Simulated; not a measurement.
# Ga4Sc2, r2SCAN: a self-consistent calculation at fixed positions

Program: an electronic-structure code (development build), plane waves with its own PAW datasets. The cell is disordered. It was generated, and needn't be a real material.

## Input

Lengths are in Å, energies in eV and positions fractional. Keys for the starting density, mixing and convergence are left out.

```yaml
crystal:
  lattice:
    - [5.156857, 0.00201, 0.318375]
    - [0.600689, 4.914301, -0.003737]
    - [0.012562, -0.23793, 5.01068]
  atoms:
    - { symbol: Ga, position: [0.139871, 0.120184, 0.368741] }
    - { symbol: Ga, position: [0.774142, 0.000538, 0.806876] }
    - { symbol: Sc, position: [0.286117, 0.697281, 0.796786] }
    - { symbol: Sc, position: [0.789119, 0.488328, 0.089118] }
    - { symbol: Ga, position: [0.824386, 0.538148, 0.584096] }
    - { symbol: Ga, position: [0.638442, 0.017096, 0.32887] }
kpoints:
  mp_grid: { grid: [4, 4, 4], shift: [0.5, 0.5, 0.5] }
magnetization:
  spin_polarized: false
scf:
  occupations: { method: cold, width: 0.0379 }
  lower_state_search: "off"
hamiltonian:
  pseudopotentials: { kind: paw }
  xc: r2scan
basis:
  ecutwfc: 500
```

## Result

- Free energy: -19441.9252 eV per cell, -3240.3209 eV per atom (its zero depends on the PAW datasets)
- Energy extrapolated to zero smearing: -19441.9252 eV per cell
- Valence electrons: 74
- k-points at the start of the run: 32
- Spin: not polarised

Electrons near each atom are the smooth valence density's integral over a sphere (radii in Å: Ga 1.40, Sc 1.40). The spheres may overlap, only waves up to 11 Å⁻¹ are summed, and the values aren't ionic charges.

| Atom | Electrons |
|---|---|
| Ga 1 | 11.96 |
| Ga 2 | 12.17 |
| Sc 3 | 9.32 |
| Sc 4 | 9.70 |
| Ga 5 | 12.36 |
| Ga 6 | 12.14 |

Long-wave Fourier components of the smooth valence density, as its integral over the cell times exp(-iG·r), in electrons:

| h k l | d, Å | Re | Im |
|---|---|---|---|
| 1 0 0 | 5.116 | 6.90 | 21.3 |
| 0 0 1 | 4.998 | -8.86 | 1.73 |
| 0 1 0 | 4.907 | 8.10 | 1.22 |
| 1 1 0 | 3.785 | -5.37 | -6.12 |
| 1 0 1 | 3.708 | -5.85 | 3.57 |
| 0 1 -1 | 3.603 | 9.41 | 12.5 |
| 1 0 -1 | 3.456 | -1.15 | -0.96 |
| 0 1 1 | 3.408 | -17.8 | -3.42 |
| 1 -1 0 | 3.339 | -6.08 | 2.52 |
| 1 1 1 | 3.031 | 0.41 | 16.5 |
| 1 1 -1 | 3.005 | 18.1 | -3.12 |
| 1 -1 1 | 2.891 | -9.04 | 0.01 |
| 1 -1 -1 | 2.675 | 1.37 | 8.53 |
| 2 0 0 | 2.558 | -25.3 | -2.26 |

This state isn't known to be the ground state.
